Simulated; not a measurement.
# Fe2Cl2O2, PBE +U with spin-orbit coupling: a self-consistent calculation at fixed positions

Program: an electronic-structure code (development build), plane waves with its own PAW datasets. The cell matches entry 1010645 of the Crystallography Open Database, at 0.976 times its volume per atom.

## Input

Lengths are in Å, energies in eV and positions fractional. Keys for the starting density, mixing and convergence are left out.

```yaml
crystal:
  lattice:
    - [3.720044, 0.0, 0.0]
    - [0.0, 7.588889, 0.0]
    - [0.0, 0.0, 3.273639]
  atoms:
    - { symbol: Fe, position: [0.0, 0.097, 0.5], spin: 4, spin_axis: [0.0, 0.0, 1.0] }
    - { symbol: Fe, position: [0.5, 0.903, 0.0], spin: 4, spin_axis: [0.0, 0.0, 1.0] }
    - { symbol: Cl, position: [0.0, 0.305, 0.0] }
    - { symbol: Cl, position: [0.5, 0.695, 0.5] }
    - { symbol: O, position: [0.0, 0.917, 0.0] }
    - { symbol: O, position: [0.5, 0.083, 0.5] }
kpoints:
  mp_grid: { grid: [5, 3, 6], shift: [0.0, 0.5, 0.0] }
magnetization:
  noncollinear: true
  spin_orbit: true
scf:
  occupations: { method: fermi_dirac }
hamiltonian:
  pseudopotentials: { kind: paw_fr }
  xc: pbe
  hubbard:
    projectors: all-electron-ortho-atomic
    sites: [{ species: Fe, l: d, u_eff: 4.93 }]
basis:
  ecutwfc: 420
```

## Result

- Free energy: -12250.8523 eV per cell, -2041.8087 eV per atom (its zero depends on the PAW datasets)
- Energy extrapolated to zero smearing: -12250.8518 eV per cell
- Valence electrons: 58
- k-points at the start of the run: 90 (the crystal's symmetry wasn't imposed)
- Spin: spinor wavefunctions
- Total spin moment of the cell: about (0.0, 0.0, 0.0) μB

Electrons near each atom are the smooth valence density's integral over a sphere (radii in Å: Fe 1.40, Cl 1.28, O 0.95). The spheres may overlap, only waves up to 11 Å⁻¹ are summed, and the values aren't ionic charges. The spin moments are the program's own, under a smooth weight round each atom that overlaps its neighbours', so an atom can show some of a neighbour's spin and they needn't add up to the total.

| Atom | Electrons | Spin moment (x, y, z), μB |
|---|---|---|
| Fe 1 | 16.12 | 3.94, 0.00, 0.01 |
| Fe 2 | 16.12 | -3.94, 0.00, 0.01 |
| Cl 3 | 6.32 | 0.29, 0.00, 0.00 |
| Cl 4 | 6.32 | -0.29, 0.00, 0.00 |
| O 5 | 5.81 | -0.36, 0.00, 0.00 |
| O 6 | 5.81 | 0.36, 0.00, 0.00 |

Eigenvalues of the Hubbard occupation matrices (spin and orbital together):

- Fe 1 3d: 0.06 0.12 0.12 0.27 0.33 0.99 0.99 1.00 1.00 1.00
- Fe 2 3d: 0.06 0.12 0.12 0.27 0.33 0.99 0.99 1.00 1.00 1.00

Long-wave Fourier components of the smooth valence density, as its integral over the cell times exp(-iG·r), in electrons:

| h k l | d, Å | Re | Im |
|---|---|---|---|
| 0 1 0 | 7.589 | 30.0 | 0.00 |
| 0 2 0 | 3.794 | 6.53 | 0.00 |
| 1 1 0 | 3.340 | 0.00 | -16.2 |
| 1 -1 0 | 3.340 | 0.00 | 16.2 |
| 0 1 1 | 3.006 | 0.00 | 10.6 |
| 0 1 -1 | 3.006 | 0.00 | 10.6 |
| 1 2 0 | 2.656 | 0.00 | -8.87 |
| 1 -2 0 | 2.656 | 0.00 | 8.87 |
| 0 3 0 | 2.530 | -0.62 | 0.00 |
| 0 2 1 | 2.479 | 0.00 | 28.5 |
| 0 2 -1 | 2.479 | 0.00 | 28.5 |
| 1 0 1 | 2.458 | -7.00 | 0.00 |
| 1 0 -1 | 2.458 | -7.00 | 0.00 |
| 1 1 1 | 2.338 | -10.6 | 0.00 |

This state isn't known to be the ground state.
